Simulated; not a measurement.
# PbMg2, a composed functional: a self-consistent calculation at fixed positions

Program: an electronic-structure code (development build), plane waves with its own PAW datasets. The cell is strained, with displaced atoms. It was generated, and needn't be a real material.

## Input

Lengths are in Å, energies in eV and positions fractional. Keys for the starting density, mixing and convergence are left out.

```yaml
crystal:
  lattice:
    - [-0.095405, 3.358502, 3.416338]
    - [3.339461, -0.053914, 3.374847]
    - [3.423298, 3.400848, -0.137751]
  atoms:
    - { symbol: Pb, position: [0.010581, 0.994447, 0.984205] }
    - { symbol: Mg, position: [0.2134, 0.260663, 0.226608] }
    - { symbol: Mg, position: [0.724456, 0.760777, 0.768052] }
kpoints:
  mp_grid: { grid: [5, 5, 5], shift: [0.0, 0.0, 0.0] }
magnetization:
  spin_polarized: false
scf:
  occupations: { method: cold, width: 0.0299 }
  lower_state_search: "off"
hamiltonian:
  pseudopotentials: { kind: paw }
  xc: { exchange: { b88: 0.82, slater: 0.18 }, correlation: pbe }
basis:
  ecutwfc: 420
```

## Result

- Free energy: -15708.8799 eV per cell, -5236.2933 eV per atom (its zero depends on the PAW datasets)
- Energy extrapolated to zero smearing: -15708.8798 eV per cell
- Valence electrons: 34
- k-points at the start of the run: 63
- Spin: not polarised

Electrons near each atom are the smooth valence density's integral over a sphere (radii in Å: Pb 1.40, Mg 1.40). The spheres may overlap, only waves up to 11 Å⁻¹ are summed, and the values aren't ionic charges.

| Atom | Electrons |
|---|---|
| Pb 1 | 12.30 |
| Mg 2 | 8.85 |
| Mg 3 | 8.84 |

Long-wave Fourier components of the smooth valence density, as the integral over the cell of the density times exp(-iG·r), in electrons:

| h k l | d, Å | Re | Im |
|---|---|---|---|
| 0 0 1 | 4.064 | 11.8 | 1.01 |
| 1 0 0 | 3.998 | 10.2 | -0.55 |
| 0 1 0 | 3.936 | 9.58 | 0.34 |
| 1 1 1 | 3.854 | 6.84 | 0.26 |
| 1 1 0 | 3.460 | -6.17 | -2.19 |
| 0 1 1 | 3.426 | -6.25 | 1.90 |
| 1 0 1 | 3.406 | -5.79 | -2.81 |
| 1 0 -1 | 2.500 | 18.6 | 1.33 |
| 0 1 -1 | 2.462 | 18.5 | -1.45 |
| 1 -1 0 | 2.421 | 18.0 | 2.75 |
| 1 1 2 | 2.410 | 17.6 | 2.88 |
| 2 1 1 | 2.394 | 17.3 | 4.16 |
| 1 2 1 | 2.373 | 17.9 | 1.52 |
| 1 1 -1 | 2.128 | 3.42 | -0.74 |

This state isn't known to be the ground state.
